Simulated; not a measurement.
# CrNa4F8, a composed functional +U: a self-consistent calculation at fixed positions

Program: an electronic-structure code (development build), plane waves with its own PAW datasets. The cell is a crystal's, with a point defect. It was generated, and needn't be a real material.

## Input

Lengths are in Å, energies in eV and positions fractional. Keys for the starting density, mixing and convergence are left out.

```yaml
crystal:
  lattice:
    - [3.299097, 0.01032, 0.013569]
    - [0.029435, 9.508743, -0.014427]
    - [-0.254624, -0.009417, 5.64578]
  atoms:
    - { symbol: Cr, position: [0.978774, 0.500969, 0.514811] }
    - { symbol: Na, position: [0.563877, 0.178328, 0.426534] }
    - { symbol: Na, position: [0.500771, 0.685934, 0.083256] }
    - { symbol: Na, position: [0.459071, 0.811454, 0.574633] }
    - { symbol: Na, position: [0.522263, 0.313372, 0.942276] }
    - { symbol: F, position: [0.538662, 0.447035, 0.280299] }
    - { symbol: F, position: [0.433603, 0.954685, 0.230147] }
    - { symbol: F, position: [0.428346, 0.562189, 0.742692] }
    - { symbol: F, position: [0.570872, 0.054103, 0.762089] }
    - { symbol: F, position: [0.001196, 0.194997, 0.159492] }
    - { symbol: F, position: [0.987785, 0.685964, 0.366843] }
    - { symbol: F, position: [0.974374, 0.806529, 0.855965] }
    - { symbol: F, position: [0.02283, 0.291872, 0.640784] }
kpoints:
  mp_grid: { grid: [6, 2, 3], shift: [0.5, 0.5, 0.5] }
magnetization:
  spin_polarized: false
scf:
  occupations: { method: fermi_dirac }
  lower_state_search: "off"
hamiltonian:
  pseudopotentials: { kind: paw }
  xc: { exchange: rpw86, correlation: pbe }
  hubbard: { projectors: atomic, sites: [{ species: Cr, l: d, u_eff: 1.39 }] }
basis:
  ecutwfc: 420
```

## Result

- Free energy: -15907.5924 eV per cell, -1223.6610 eV per atom (its zero depends on the PAW datasets)
- Energy extrapolated to zero smearing: -15907.3295 eV per cell
- Valence electrons: 106
- k-points at the start of the run: 18
- Spin: not polarised

Electrons near each atom are the smooth valence density's integral over a sphere (radii in Å: Cr 1.40, Na 1.40, F 0.96). The spheres may overlap, only waves up to 11 Å⁻¹ are summed, and the values aren't ionic charges.

| Atom | Electrons |
|---|---|
| Cr 1 | 13.23 |
| Na 2 | 8.51 |
| Na 3 | 8.38 |
| Na 4 | 8.39 |
| Na 5 | 8.36 |
| F 6 | 6.68 |
| F 7 | 6.47 |
| F 8 | 6.68 |
| F 9 | 6.47 |
| F 10 | 6.62 |
| F 11 | 6.71 |
| F 12 | 6.62 |
| F 13 | 6.66 |

Eigenvalues of the Hubbard occupation matrices (for one spin):

- Cr 1 3d: 0.21 0.23 0.36 0.79 0.90

Long-wave Fourier components of the smooth valence density, as its integral over the cell times exp(-iG·r), in electrons:

| h k l | d, Å | Re | Im |
|---|---|---|---|
| 0 1 0 | 9.509 | -12.1 | -0.07 |
| 0 0 1 | 5.647 | -12.8 | 0.00 |
| 0 1 -1 | 4.862 | 10.1 | 0.45 |
| 0 1 1 | 4.849 | 6.85 | -0.24 |
| 0 2 0 | 4.754 | -9.58 | -3.29 |
| 0 2 -1 | 3.642 | -3.80 | 2.00 |
| 0 2 1 | 3.631 | -16.3 | 1.91 |
| 1 0 0 | 3.296 | -15.3 | 2.77 |
| 0 3 0 | 3.170 | -8.91 | 1.06 |
| 1 1 0 | 3.120 | -3.30 | -0.37 |
| 1 -1 0 | 3.109 | -14.4 | 0.93 |
| 1 0 -1 | 2.899 | -10.9 | -2.36 |
| 0 0 2 | 2.823 | -1.00 | -1.61 |
| 1 0 1 | 2.797 | -8.99 | 1.09 |

This state isn't known to be the ground state.
